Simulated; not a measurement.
# Pt4Sr2Bi8, r2SCAN: a self-consistent calculation at fixed positions

Program: an electronic-structure code (development build), plane waves with its own PAW datasets. The cell is a known structure type with other elements put in, at an estimated volume. It was generated, and needn't be a real material.

## Input

Lengths are in Å, energies in eV and positions fractional. Keys for the starting density, mixing and convergence are left out.

```yaml
crystal:
  lattice:
    - [8.602902, 0.0, 0.0]
    - [0.0, 8.602902, 0.0]
    - [0.0, 0.0, 4.681922]
  atoms:
    - { symbol: Pt, position: [0.27937, 0.27937, 0.0] }
    - { symbol: Pt, position: [0.22063, 0.77937, 0.5] }
    - { symbol: Pt, position: [0.72063, 0.72063, 0.0] }
    - { symbol: Pt, position: [0.77937, 0.22063, 0.5] }
    - { symbol: Sr, position: [0.0, 0.0, 0.0] }
    - { symbol: Sr, position: [0.5, 0.5, 0.5] }
    - { symbol: Bi, position: [0.84397, 0.40724, 0.0] }
    - { symbol: Bi, position: [0.09276, 0.34397, 0.5] }
    - { symbol: Bi, position: [0.15603, 0.59276, 0.0] }
    - { symbol: Bi, position: [0.90724, 0.65603, 0.5] }
    - { symbol: Bi, position: [0.34397, 0.09276, 0.5] }
    - { symbol: Bi, position: [0.59276, 0.15603, 0.0] }
    - { symbol: Bi, position: [0.65603, 0.90724, 0.5] }
    - { symbol: Bi, position: [0.40724, 0.84397, 0.0] }
kpoints:
  mp_grid: { grid: [2, 2, 4], shift: [0.5, 0.5, 0.5] }
magnetization:
  spin_polarized: false
scf:
  occupations: { method: fermi_dirac, width: 0.1033 }
  lower_state_search: "off"
hamiltonian:
  pseudopotentials: { kind: paw }
  xc: r2scan
basis:
  ecutwfc: 500
```

## Result

- Free energy: -156548.5982 eV per cell, -11182.0427 eV per atom (its zero depends on the PAW datasets)
- Energy extrapolated to zero smearing: -156548.4845 eV per cell
- Valence electrons: 212
- k-points at the start of the run: 2
- Spin: not polarised

Electrons near each atom are the smooth valence density's integral over a sphere (radii in Å: Pt 1.40, Sr 1.40, Bi 1.40). The spheres may overlap, only waves up to 11 Å⁻¹ are summed, and the values aren't ionic charges.

| Atom | Electrons |
|---|---|
| Pt 1 | 17.03 |
| Pt 2 | 17.03 |
| Pt 3 | 17.03 |
| Pt 4 | 17.03 |
| Sr 5 | 7.98 |
| Sr 6 | 7.98 |
| Bi 7 | 12.96 |
| Bi 8 | 12.96 |
| Bi 9 | 12.96 |
| Bi 10 | 12.96 |
| Bi 11 | 12.96 |
| Bi 12 | 12.96 |
| Bi 13 | 12.96 |
| Bi 14 | 12.96 |

Long-wave Fourier components of the smooth valence density, as its integral over the cell times exp(-iG·r), in electrons:

| h k l | d, Å | Re | Im |
|---|---|---|---|
| 1 1 0 | 6.083 | -28.7 | 0.00 |
| 1 -1 0 | 6.083 | -28.7 | 0.00 |
| 0 2 0 | 4.301 | -38.9 | 0.00 |
| 2 0 0 | 4.301 | -38.9 | 0.00 |
| 0 1 1 | 4.112 | -9.22 | 0.00 |
| 0 1 -1 | 4.112 | -9.22 | 0.00 |
| 1 0 1 | 4.112 | -9.22 | 0.00 |
| 1 0 -1 | 4.112 | -9.22 | 0.00 |
| 1 2 0 | 3.847 | 8.63 | 0.00 |
| 1 -2 0 | 3.847 | -8.63 | 0.00 |
| 2 1 0 | 3.847 | 8.63 | 0.00 |
| 2 -1 0 | 3.847 | -8.63 | 0.00 |
| 1 1 1 | 3.710 | -14.8 | 0.00 |
| 1 1 -1 | 3.710 | -14.8 | 0.00 |

This state isn't known to be the ground state.
